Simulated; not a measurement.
# Mn4O7S, PBE: a self-consistent calculation at fixed positions

Program: an electronic-structure code (development build), plane waves with its own PAW datasets. The cell is a crystal's, with a point defect. It was generated, and needn't be a real material.

## Input

Lengths are in Å, energies in eV and positions fractional. Keys for the starting density, mixing and convergence are left out.

```yaml
crystal:
  lattice:
    - [9.926819, -0.009791, -0.081496]
    - [-0.004677, 4.686105, -0.088727]
    - [-0.024897, -0.056747, 3.140698]
  atoms:
    - { symbol: Mn, position: [0.125072, 0.031281, 0.247544] }
    - { symbol: Mn, position: [0.865847, 0.009914, 0.77289] }
    - { symbol: Mn, position: [0.615128, 0.501452, 0.244204] }
    - { symbol: Mn, position: [0.371328, 0.487222, 0.727543] }
    - { symbol: O, position: [0.032656, 0.226382, 0.784206] }
    - { symbol: O, position: [0.95996, 0.754653, 0.221205] }
    - { symbol: O, position: [0.54084, 0.275101, 0.734565] }
    - { symbol: O, position: [0.466196, 0.736369, 0.232133] }
    - { symbol: O, position: [0.287642, 0.30346, 0.224704] }
    - { symbol: O, position: [0.72394, 0.712795, 0.759855] }
    - { symbol: S, position: [0.784904, 0.193003, 0.271243] }
    - { symbol: O, position: [0.205507, 0.790391, 0.738613] }
kpoints:
  mp_grid: { grid: [2, 4, 6], shift: [0.5, 0.0, 0.0] }
magnetization:
  spin_polarized: false
scf:
  occupations: { method: fermi_dirac }
  lower_state_search: "off"
hamiltonian:
  pseudopotentials: { kind: paw }
  xc: pbe
basis:
  ecutwfc: 420
```

## Result

- Free energy: -20461.5775 eV per cell, -1705.1315 eV per atom (its zero depends on the PAW datasets)
- Energy extrapolated to zero smearing: -20461.2457 eV per cell
- Valence electrons: 108
- k-points at the start of the run: 24
- Spin: not polarised

Electrons near each atom are the smooth valence density's integral over a sphere (radii in Å: Mn 1.40, O 0.95, S 1.32). The spheres may overlap, only waves up to 11 Å⁻¹ are summed, and the values aren't ionic charges.

| Atom | Electrons |
|---|---|
| Mn 1 | 14.60 |
| Mn 2 | 15.77 |
| Mn 3 | 15.05 |
| Mn 4 | 14.72 |
| O 5 | 5.55 |
| O 6 | 5.44 |
| O 7 | 5.54 |
| O 8 | 5.52 |
| O 9 | 5.55 |
| O 10 | 5.50 |
| S 11 | 5.97 |
| O 12 | 5.45 |

Long-wave Fourier components of the smooth valence density, as its integral over the cell times exp(-iG·r), in electrons:

| h k l | d, Å | Re | Im |
|---|---|---|---|
| 1 0 0 | 9.926 | -0.43 | 0.08 |
| 2 0 0 | 4.963 | 0.38 | -0.18 |
| 0 1 0 | 4.684 | -0.67 | -2.60 |
| 1 -1 0 | 4.240 | 40.0 | 2.47 |
| 1 1 0 | 4.232 | 33.8 | 0.98 |
| 2 -1 0 | 3.410 | -0.39 | 1.11 |
| 2 1 0 | 3.402 | -3.59 | -1.61 |
| 3 0 0 | 3.309 | -2.29 | 1.55 |
| 0 0 1 | 3.139 | 2.77 | 1.65 |
| 1 0 -1 | 3.007 | 5.75 | 0.39 |
| 1 0 1 | 2.979 | 0.37 | 2.88 |
| 3 -1 0 | 2.705 | -29.2 | -1.61 |
| 3 1 0 | 2.699 | -27.7 | -5.07 |
| 2 0 -1 | 2.672 | 25.6 | 4.71 |

This state isn't known to be the ground state.
